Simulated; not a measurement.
# S4Pt2Rb4, r2SCAN: a self-consistent calculation at fixed positions

Program: an electronic-structure code (development build), plane waves with its own PAW datasets. The cell is strained, with displaced atoms. It was generated, and needn't be a real material.

## Input

Lengths are in Å, energies in eV and positions fractional. Keys for the starting density, mixing and convergence are left out.

```yaml
crystal:
  lattice:
    - [-0.055121, 0.094019, 7.097643]
    - [5.036013, -3.808049, 1.689713]
    - [4.985266, 3.702607, -1.764444]
  atoms:
    - { symbol: S, position: [0.377552, 0.781312, 0.217058] }
    - { symbol: S, position: [0.843076, 0.788973, 0.203668] }
    - { symbol: S, position: [0.152056, 0.18738, 0.792999] }
    - { symbol: S, position: [0.659634, 0.219254, 0.798042] }
    - { symbol: Pt, position: [0.969554, 0.997149, 0.001799] }
    - { symbol: Pt, position: [0.498756, 0.989039, 0.983369] }
    - { symbol: Rb, position: [0.233328, 0.696206, 0.686549] }
    - { symbol: Rb, position: [0.755521, 0.697026, 0.686293] }
    - { symbol: Rb, position: [0.250987, 0.294101, 0.311201] }
    - { symbol: Rb, position: [0.745711, 0.325989, 0.32898] }
kpoints:
  mp_grid: { grid: [3, 3, 3], shift: [0.5, 0.5, 0.5] }
magnetization:
  spin_polarized: false
scf:
  occupations: { method: gaussian, width: 0.0134 }
  lower_state_search: "off"
hamiltonian:
  pseudopotentials: { kind: paw }
  xc: r2scan
basis:
  ecutwfc: 500
```

## Result

- Free energy: -41818.8148 eV per cell, -4181.8815 eV per atom (its zero depends on the PAW datasets)
- Energy extrapolated to zero smearing: -41818.8148 eV per cell
- Valence electrons: 96
- k-points at the start of the run: 14
- Spin: not polarised

Electrons near each atom are the smooth valence density's integral over a sphere (radii in Å: S 1.32, Pt 1.40, Rb 1.40). The spheres may overlap, only waves up to 11 Å⁻¹ are summed, and the values aren't ionic charges.

| Atom | Electrons |
|---|---|
| S 1 | 5.38 |
| S 2 | 5.59 |
| S 3 | 5.43 |
| S 4 | 5.56 |
| Pt 5 | 17.24 |
| Pt 6 | 17.20 |
| Rb 7 | 7.47 |
| Rb 8 | 7.49 |
| Rb 9 | 7.47 |
| Rb 10 | 7.49 |

Long-wave Fourier components of the smooth valence density, as the integral over the cell of the density times exp(-iG·r), in electrons:

| h k l | d, Å | Re | Im |
|---|---|---|---|
| 1 0 0 | 6.486 | -0.17 | 3.80 |
| 0 1 0 | 6.093 | 26.7 | 1.89 |
| 0 0 1 | 5.973 | 25.1 | 1.62 |
| 1 0 -1 | 5.381 | -0.63 | 2.31 |
| 1 1 0 | 5.358 | -0.76 | 0.54 |
| 0 1 1 | 5.009 | 29.3 | 3.67 |
| 1 1 -1 | 4.058 | 0.62 | 2.34 |
| 1 -1 -1 | 4.008 | -0.43 | 6.61 |
| 1 1 1 | 3.922 | -1.54 | 1.91 |
| 1 -1 0 | 3.875 | 0.74 | 1.55 |
| 1 0 1 | 3.805 | -0.23 | 2.44 |
| 0 1 -1 | 3.777 | 34.3 | -0.80 |
| 2 0 -1 | 3.360 | 17.5 | 5.05 |
| 2 1 0 | 3.329 | 17.3 | 6.76 |

This state isn't known to be the ground state.
